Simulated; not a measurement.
# Sb2K2Mn2, PBE: a self-consistent calculation at fixed positions

Program: an electronic-structure code (development build), plane waves with its own PAW datasets. The cell is a known structure type with other elements put in, at an estimated volume. It was generated, and needn't be a real material.

## Input

Lengths are in Å, energies in eV and positions fractional. Keys for the starting density, mixing and convergence are left out.

```yaml
crystal:
  lattice:
    - [4.661176, 0.0, 0.0]
    - [0.0, 4.661176, 0.0]
    - [0.0, 0.0, 8.336128]
  atoms:
    - { symbol: Sb, position: [0.0, 0.5, 0.178] }
    - { symbol: Sb, position: [0.5, 0.0, 0.822] }
    - { symbol: K, position: [0.0, 0.5, 0.646] }
    - { symbol: K, position: [0.5, 0.0, 0.354] }
    - { symbol: Mn, position: [0.0, 0.0, 0.0] }
    - { symbol: Mn, position: [0.5, 0.5, 0.0] }
kpoints:
  mp_grid: { grid: [4, 4, 2], shift: [0.0, 0.0, 0.0] }
magnetization:
  spin_polarized: false
scf:
  occupations: { method: gaussian, width: 0.128 }
  lower_state_search: "off"
hamiltonian:
  pseudopotentials: { kind: paw }
  xc: pbe
basis:
  ecutwfc: 420
```

## Result

- Free energy: -23840.4759 eV per cell, -3973.4126 eV per atom (its zero depends on the PAW datasets)
- Energy extrapolated to zero smearing: -23840.4041 eV per cell
- Valence electrons: 78
- k-points at the start of the run: 12
- Spin: not polarised

Electrons near each atom are the smooth valence density's integral over a sphere (radii in Å: Sb 1.40, K 1.40, Mn 1.40). The spheres may overlap, only waves up to 11 Å⁻¹ are summed, and the values aren't ionic charges.

| Atom | Electrons |
|---|---|
| Sb 1 | 13.15 |
| Sb 2 | 13.15 |
| K 3 | 7.84 |
| K 4 | 7.84 |
| Mn 5 | 14.14 |
| Mn 6 | 14.14 |

Long-wave Fourier components of the smooth valence density, as its integral over the cell times exp(-iG·r), in electrons:

| h k l | d, Å | Re | Im |
|---|---|---|---|
| 0 0 1 | 8.336 | 30.8 | 0.00 |
| 0 0 2 | 4.168 | 7.04 | 0.00 |
| 0 1 1 | 4.068 | 0.00 | 9.84 |
| 0 1 -1 | 4.068 | 0.00 | -9.84 |
| 1 0 1 | 4.068 | 0.00 | -9.84 |
| 1 0 -1 | 4.068 | 0.00 | 9.84 |
| 1 1 0 | 3.296 | -8.20 | 0.00 |
| 1 -1 0 | 3.296 | -8.20 | 0.00 |
| 0 1 2 | 3.107 | 0.00 | 24.3 |
| 0 1 -2 | 3.107 | 0.00 | -24.3 |
| 1 0 2 | 3.107 | 0.00 | -24.3 |
| 1 0 -2 | 3.107 | 0.00 | 24.3 |
| 1 1 1 | 3.065 | 19.5 | 0.00 |
| 1 1 -1 | 3.065 | 19.5 | 0.00 |

This state isn't known to be the ground state.
